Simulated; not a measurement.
# O4Na4Cu4, PBE +U: a self-consistent calculation at fixed positions

Program: an electronic-structure code (development build), plane waves with its own PAW datasets. The cell is strained, with displaced atoms. It was generated, and needn't be a real material.

## Input

Lengths are in Å, energies in eV and positions fractional. Keys for the starting density, mixing and convergence are left out.

```yaml
crystal:
  lattice:
    - [0.019327, -0.028702, 4.599685]
    - [4.396618, -4.330194, 2.345455]
    - [4.316979, 4.269881, -2.308746]
  atoms:
    - { symbol: O, position: [0.747842, 0.189019, 0.184244] }
    - { symbol: O, position: [0.086321, 0.176664, 0.822172] }
    - { symbol: O, position: [0.742981, 0.815904, 0.816097] }
    - { symbol: O, position: [0.435231, 0.819842, 0.189876] }
    - { symbol: Na, position: [0.260617, 0.17907, 0.190102] }
    - { symbol: Na, position: [0.568416, 0.176928, 0.81958] }
    - { symbol: Na, position: [0.252253, 0.811844, 0.823917] }
    - { symbol: Na, position: [0.955702, 0.818476, 0.185594] }
    - { symbol: Cu, position: [0.896385, 0.199317, 0.505226] }
    - { symbol: Cu, position: [0.896184, 0.497416, 0.796552] }
    - { symbol: Cu, position: [0.594068, 0.793549, 0.508222] }
    - { symbol: Cu, position: [0.59275, 0.508402, 0.201189] }
kpoints:
  mp_grid: { grid: [5, 3, 3], shift: [0.0, 0.0, 0.5] }
magnetization:
  spin_polarized: true
scf:
  occupations: { method: fermi_dirac, width: 0.1439 }
hamiltonian:
  pseudopotentials: { kind: paw }
  xc: pbe
  hubbard: { projectors: atomic, sites: [{ species: Cu, l: d, u_eff: 4.83 }] }
basis:
  ecutwfc: 420
```

## Result

- Free energy: -34715.0314 eV per cell, -2892.9193 eV per atom (its zero depends on the PAW datasets)
- Energy extrapolated to zero smearing: -34715.0303 eV per cell
- Valence electrons: 136
- k-points at the start of the run: 23
- Spin: collinear, with every site's spin moment under 0.01 μB

Electrons near each atom are the smooth valence density's integral over a sphere (radii in Å: O 0.95, Na 1.40, Cu 1.40). The spheres may overlap, only waves up to 11 Å⁻¹ are summed, and the values aren't ionic charges.

| Atom | Electrons |
|---|---|
| O 1 | 5.62 |
| O 2 | 5.62 |
| O 3 | 5.64 |
| O 4 | 5.64 |
| Na 5 | 8.61 |
| Na 6 | 8.59 |
| Na 7 | 8.59 |
| Na 8 | 8.56 |
| Cu 9 | 18.78 |
| Cu 10 | 18.71 |
| Cu 11 | 18.92 |
| Cu 12 | 18.76 |

Long-wave Fourier components of the smooth valence density, as the integral over the cell of the density times exp(-iG·r), in electrons:

| h k l | d, Å | Re | Im |
|---|---|---|---|
| 0 1 0 | 6.153 | -1.84 | 1.14 |
| 0 0 1 | 6.068 | -2.21 | 0.98 |
| 0 1 1 | 4.356 | -10.2 | 0.25 |
| 0 1 -1 | 4.285 | -11.0 | -0.03 |
| 1 1 0 | 4.081 | 1.56 | -37.0 |
| 1 1 -1 | 4.074 | -1.50 | 37.8 |
| 1 0 -1 | 4.053 | 2.35 | -36.1 |
| 1 0 0 | 4.032 | -2.06 | 33.7 |
| 0 2 0 | 3.076 | -24.6 | -2.87 |
| 0 0 2 | 3.034 | -25.0 | -1.28 |
| 1 2 0 | 2.996 | 2.05 | -2.75 |
| 1 2 -1 | 2.982 | -3.18 | 7.33 |
| 1 1 1 | 2.960 | 1.02 | -6.31 |
| 1 -1 -1 | 2.958 | 1.19 | -5.91 |

This state isn't known to be the ground state.
